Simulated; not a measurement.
# Nb4In2Sb4, a composed functional: a self-consistent calculation at fixed positions

Program: an electronic-structure code (development build), plane waves with its own PAW datasets. The cell is a known structure type with other elements put in, at an estimated volume. It was generated, and needn't be a real material.

## Input

Lengths are in Å, energies in eV and positions fractional. Keys for the starting density, mixing and convergence are left out.

```yaml
crystal:
  lattice:
    - [7.343384, 0.0, 0.0]
    - [0.0, 7.343384, 0.0]
    - [0.0, 0.0, 4.241913]
  atoms:
    - { symbol: Nb, position: [0.17864, 0.67864, 0.5] }
    - { symbol: Nb, position: [0.32136, 0.17864, 0.5] }
    - { symbol: Nb, position: [0.82136, 0.32136, 0.5] }
    - { symbol: Nb, position: [0.67864, 0.82136, 0.5] }
    - { symbol: In, position: [0.0, 0.0, 0.0] }
    - { symbol: In, position: [0.5, 0.5, 0.0] }
    - { symbol: Sb, position: [0.37987, 0.87987, 0.0] }
    - { symbol: Sb, position: [0.12013, 0.37987, 0.0] }
    - { symbol: Sb, position: [0.62013, 0.12013, 0.0] }
    - { symbol: Sb, position: [0.87987, 0.62013, 0.0] }
kpoints:
  mp_grid: { grid: [3, 3, 4], shift: [0.0, 0.0, 0.5] }
magnetization:
  spin_polarized: false
scf:
  occupations: { method: fermi_dirac }
  lower_state_search: "off"
hamiltonian:
  pseudopotentials: { kind: paw }
  xc: { exchange: { rpw86: 0.27, slater: 0.73 }, correlation: lda }
basis:
  ecutwfc: 420
```

## Result

- Free energy: -54641.0047 eV per cell, -5464.1005 eV per atom (its zero depends on the PAW datasets)
- Energy extrapolated to zero smearing: -54640.8359 eV per cell
- Valence electrons: 138
- k-points at the start of the run: 6
- Spin: not polarised

Electrons near each atom are the smooth valence density's integral over a sphere (radii in Å: Nb 1.40, In 1.40, Sb 1.40). The spheres may overlap, only waves up to 11 Å⁻¹ are summed, and the values aren't ionic charges.

| Atom | Electrons |
|---|---|
| Nb 1 | 11.14 |
| Nb 2 | 11.14 |
| Nb 3 | 11.14 |
| Nb 4 | 11.14 |
| In 5 | 11.53 |
| In 6 | 11.53 |
| Sb 7 | 13.41 |
| Sb 8 | 13.41 |
| Sb 9 | 13.41 |
| Sb 10 | 13.41 |

Long-wave Fourier components of the smooth valence density, as its integral over the cell times exp(-iG·r), in electrons:

| h k l | d, Å | Re | Im |
|---|---|---|---|
| 1 1 0 | 5.193 | -12.4 | 0.00 |
| 1 -1 0 | 5.193 | -12.4 | 0.00 |
| 0 0 1 | 4.242 | 27.3 | 0.00 |
| 0 2 0 | 3.672 | -0.28 | 0.00 |
| 2 0 0 | 3.672 | -0.28 | 0.00 |
| 1 1 1 | 3.285 | 1.57 | 0.00 |
| 1 1 -1 | 3.285 | 1.57 | 0.00 |
| 1 -1 1 | 3.285 | 1.57 | 0.00 |
| 1 -1 -1 | 3.285 | 1.57 | 0.00 |
| 1 2 0 | 3.284 | 5.20 | 0.00 |
| 1 -2 0 | 3.284 | -5.20 | 0.00 |
| 2 1 0 | 3.284 | -5.20 | 0.00 |
| 2 -1 0 | 3.284 | 5.20 | 0.00 |
| 0 2 1 | 2.776 | 31.4 | 0.00 |

This state isn't known to be the ground state.
